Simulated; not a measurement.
# CoS4Mo2, r2SCAN: a self-consistent calculation at fixed positions

Program: an electronic-structure code (development build), plane waves with its own PAW datasets. The cell is a slab in vacuum. It was generated, and needn't be a real material.

## Input

Lengths are in Å, energies in eV and positions fractional. Keys for the starting density, mixing and convergence are left out.

```yaml
crystal:
  lattice:
    - [6.817411, 0.0, 0.0]
    - [-0.106001, -8.355563, 0.0]
    - [0.0, 0.0, 18.17092331]
  atoms:
    - { symbol: Co, position: [0.882555, 0.87607, 0.50423607] }
    - { symbol: S, position: [0.884725, 0.58666, 0.51351838] }
    - { symbol: S, position: [0.884935, 0.186208, 0.48395627] }
    - { symbol: S, position: [0.396826, 0.157791, 0.4677803] }
    - { symbol: S, position: [0.387103, 0.602608, 0.5322197] }
    - { symbol: Mo, position: [0.158594, 0.365197, 0.50742038] }
    - { symbol: Mo, position: [0.601289, 0.367682, 0.4945777] }
kpoints:
  mp_grid: { grid: [3, 2, 1], shift: [0.0, 0.0, 0.0] }
magnetization:
  spin_polarized: false
scf:
  occupations: { method: fermi_dirac }
  lower_state_search: "off"
hamiltonian:
  pseudopotentials: { kind: paw }
  xc: r2scan
efield:
  axis: 3
  dipole_correction: true
basis:
  ecutwfc: 500
```

## Result

- Free energy: -18683.2097 eV per cell, -2669.0300 eV per atom (its zero depends on the PAW datasets)
- Energy extrapolated to zero smearing: -18682.9433 eV per cell
- Valence electrons: 69
- k-points at the start of the run: 4
- Spin: not polarised

Electrons near each atom are the smooth valence density's integral over a sphere (radii in Å: Co 1.39, S 1.32, Mo 1.40). The spheres may overlap, only waves up to 11 Å⁻¹ are summed, and the values aren't ionic charges.

| Atom | Electrons |
|---|---|
| Co 1 | 15.84 |
| S 2 | 5.21 |
| S 3 | 5.33 |
| S 4 | 5.32 |
| S 5 | 5.13 |
| Mo 6 | 12.24 |
| Mo 7 | 12.34 |

Long-wave Fourier components of the smooth valence density, as the integral over the cell of the density times exp(-iG·r), in electrons:

| h k l | d, Å | Re | Im |
|---|---|---|---|
| 0 0 1 | 18.171 | -67.4 | 0.52 |
| 0 0 2 | 9.085 | 62.8 | -1.01 |
| 0 1 0 | 8.356 | -9.46 | -11.0 |
| 0 1 1 | 7.591 | 6.66 | 8.76 |
| 0 1 -1 | 7.591 | 11.6 | 12.5 |
| 1 0 0 | 6.817 | 8.13 | 7.91 |
| 1 0 1 | 6.383 | -7.70 | -7.09 |
| 1 0 -1 | 6.383 | -8.73 | -8.86 |
| 0 1 2 | 6.150 | -3.62 | -6.21 |
| 0 1 -2 | 6.150 | -12.7 | -13.0 |
| 0 0 3 | 6.057 | -56.2 | 1.43 |
| 1 0 2 | 5.453 | 7.49 | 6.42 |
| 1 0 -2 | 5.453 | 9.40 | 9.83 |
| 1 -1 0 | 5.315 | 17.7 | -1.12 |

This state isn't known to be the ground state. Spin polarisation was switched off, and a magnetic state may lie much lower.
